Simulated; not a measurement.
# KH3, revPBE: a self-consistent calculation at fixed positions

Program: an electronic-structure code (development build), plane waves with its own PAW datasets. The system is an isolated atom, molecule or cluster in a periodic box.

## Input

Lengths are in Å, energies in eV and positions fractional. Keys for the starting density, mixing and convergence are left out.

```yaml
crystal:
  lattice:
    - [12.415736, 0.0, 0.0]
    - [0.0, 13.315152, 0.0]
    - [0.0, 0.0, 12.882764]
  atoms:
    - { symbol: K, position: [0.430193117, 0.446386126, 0.568941837] }
    - { symbol: H, position: [0.452813118, 0.622810129, 0.592057389] }
    - { symbol: H, position: [0.595485897, 0.377189871, 0.610150394] }
    - { symbol: H, position: [0.404514103, 0.42614357, 0.389849606] }
kpoints:
  mp_grid: { grid: [1, 1, 1], shift: [0.0, 0.0, 0.0] }
magnetization:
  spin_polarized: false
scf:
  occupations: { method: fermi_dirac }
  lower_state_search: "off"
hamiltonian:
  pseudopotentials: { kind: paw }
  xc: revpbe
basis:
  ecutwfc: 420
```

## Result

- Free energy: -1582.7593 eV per cell, -395.6898 eV per atom (its zero depends on the PAW datasets)
- Energy extrapolated to zero smearing: -1582.6122 eV per cell
- Valence electrons: 12
- k-points at the start of the run: 1
- Spin: not polarised

Electrons near each atom are the smooth valence density's integral over a sphere (radii in Å: K 1.40, H 0.66). The spheres may overlap, only waves up to 11 Å⁻¹ are summed, and the values aren't ionic charges.

| Atom | Electrons |
|---|---|
| K 1 | 7.84 |
| H 2 | 0.50 |
| H 3 | 0.51 |
| H 4 | 0.51 |

Long-wave Fourier components of the smooth valence density, as its integral over the cell times exp(-iG·r), in electrons:

| h k l | d, Å | Re | Im |
|---|---|---|---|
| 0 1 0 | 13.315 | -10.4 | -3.20 |
| 0 0 1 | 12.883 | -10.1 | 4.02 |
| 1 0 0 | 12.416 | -10.4 | -3.74 |
| 0 1 1 | 9.259 | 9.65 | -0.72 |
| 0 1 -1 | 9.259 | 8.00 | 6.11 |
| 1 1 0 | 9.081 | 8.30 | 6.14 |
| 1 -1 0 | 9.081 | 9.67 | 0.81 |
| 1 0 1 | 8.940 | 9.51 | -0.28 |
| 1 0 -1 | 8.940 | 8.04 | 6.85 |
| 1 1 1 | 7.422 | -8.45 | -2.12 |
| 1 1 -1 | 7.422 | -5.55 | -8.48 |
| 1 -1 1 | 7.422 | -8.36 | 2.12 |
| 1 -1 -1 | 7.422 | -8.26 | -3.68 |
| 0 2 0 | 6.658 | 6.52 | 5.48 |

This state isn't known to be the ground state.
